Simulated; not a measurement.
# Ta12Nd, PBEsol: a self-consistent calculation at fixed positions

Program: an electronic-structure code (development build), plane waves with its own PAW datasets. The cell is a known structure type with other elements put in, at an estimated volume. It was generated, and needn't be a real material.

## Input

Lengths are in Å, energies in eV and positions fractional. Keys for the starting density, mixing and convergence are left out.

```yaml
crystal:
  lattice:
    - [0.0, 0.0, 5.193847]
    - [4.675542, -4.675542, 2.596923]
    - [4.675542, 4.675542, -2.596923]
  atoms:
    - { symbol: Ta, position: [0.0, 0.36, 0.36] }
    - { symbol: Ta, position: [0.36, 0.64, 0.36] }
    - { symbol: Ta, position: [0.0, 0.64, 0.64] }
    - { symbol: Ta, position: [0.64, 0.36, 0.64] }
    - { symbol: Ta, position: [0.5, 0.0, 0.5] }
    - { symbol: Ta, position: [0.5, 0.5, 0.0] }
    - { symbol: Ta, position: [0.0, 0.0, 0.5] }
    - { symbol: Ta, position: [0.0, 0.5, 0.0] }
    - { symbol: Ta, position: [0.5, 0.78, 0.78] }
    - { symbol: Ta, position: [0.28, 0.22, 0.78] }
    - { symbol: Ta, position: [0.5, 0.22, 0.22] }
    - { symbol: Ta, position: [0.72, 0.78, 0.22] }
    - { symbol: Nd, position: [0.0, 0.0, 0.0] }
kpoints:
  mp_grid: { grid: [4, 3, 3], shift: [0.5, 0.0, 0.0] }
magnetization:
  spin_polarized: false
scf:
  occupations: { method: cold, width: 0.0101 }
  lower_state_search: "off"
hamiltonian:
  pseudopotentials: { kind: paw }
  xc: pbesol
basis:
  ecutwfc: 420
```

## Result

- Free energy: -124908.0327 eV per cell, -9608.3102 eV per atom (its zero depends on the PAW datasets)
- Energy extrapolated to zero smearing: -124908.0327 eV per cell
- Valence electrons: 170
- k-points at the start of the run: 12
- Spin: not polarised

Electrons near each atom are the smooth valence density's integral over a sphere (radii in Å: Ta 1.40, Nd 1.40). The spheres may overlap, only waves up to 11 Å⁻¹ are summed, and the values aren't ionic charges.

| Atom | Electrons |
|---|---|
| Ta 1 | 11.48 |
| Ta 2 | 11.48 |
| Ta 3 | 11.48 |
| Ta 4 | 11.48 |
| Ta 5 | 11.91 |
| Ta 6 | 11.91 |
| Ta 7 | 11.91 |
| Ta 8 | 11.91 |
| Ta 9 | 11.65 |
| Ta 10 | 11.65 |
| Ta 11 | 11.65 |
| Ta 12 | 11.65 |
| Nd 13 | 11.60 |

Long-wave Fourier components of the smooth valence density, as its integral over the cell times exp(-iG·r), in electrons:

| h k l | d, Å | Re | Im |
|---|---|---|---|
| 0 0 1 | 6.612 | -8.39 | 0.00 |
| 0 1 0 | 6.612 | -8.39 | 0.00 |
| 0 1 -1 | 4.676 | -11.8 | 0.00 |
| 0 1 1 | 4.676 | -11.8 | 0.00 |
| 1 1 -1 | 4.540 | -5.88 | 0.00 |
| 1 0 0 | 4.540 | -5.86 | 0.00 |
| 1 0 -1 | 4.540 | -5.87 | 0.00 |
| 1 1 0 | 4.540 | -5.87 | 0.00 |
| 0 0 2 | 3.306 | 4.02 | 0.00 |
| 0 2 0 | 3.306 | 4.02 | 0.00 |
| 1 0 1 | 3.257 | 6.12 | 0.00 |
| 1 1 -2 | 3.257 | 6.11 | 0.00 |
| 1 0 -2 | 3.257 | 6.11 | 0.00 |
| 1 1 1 | 3.257 | 6.13 | 0.00 |

This state isn't known to be the ground state.
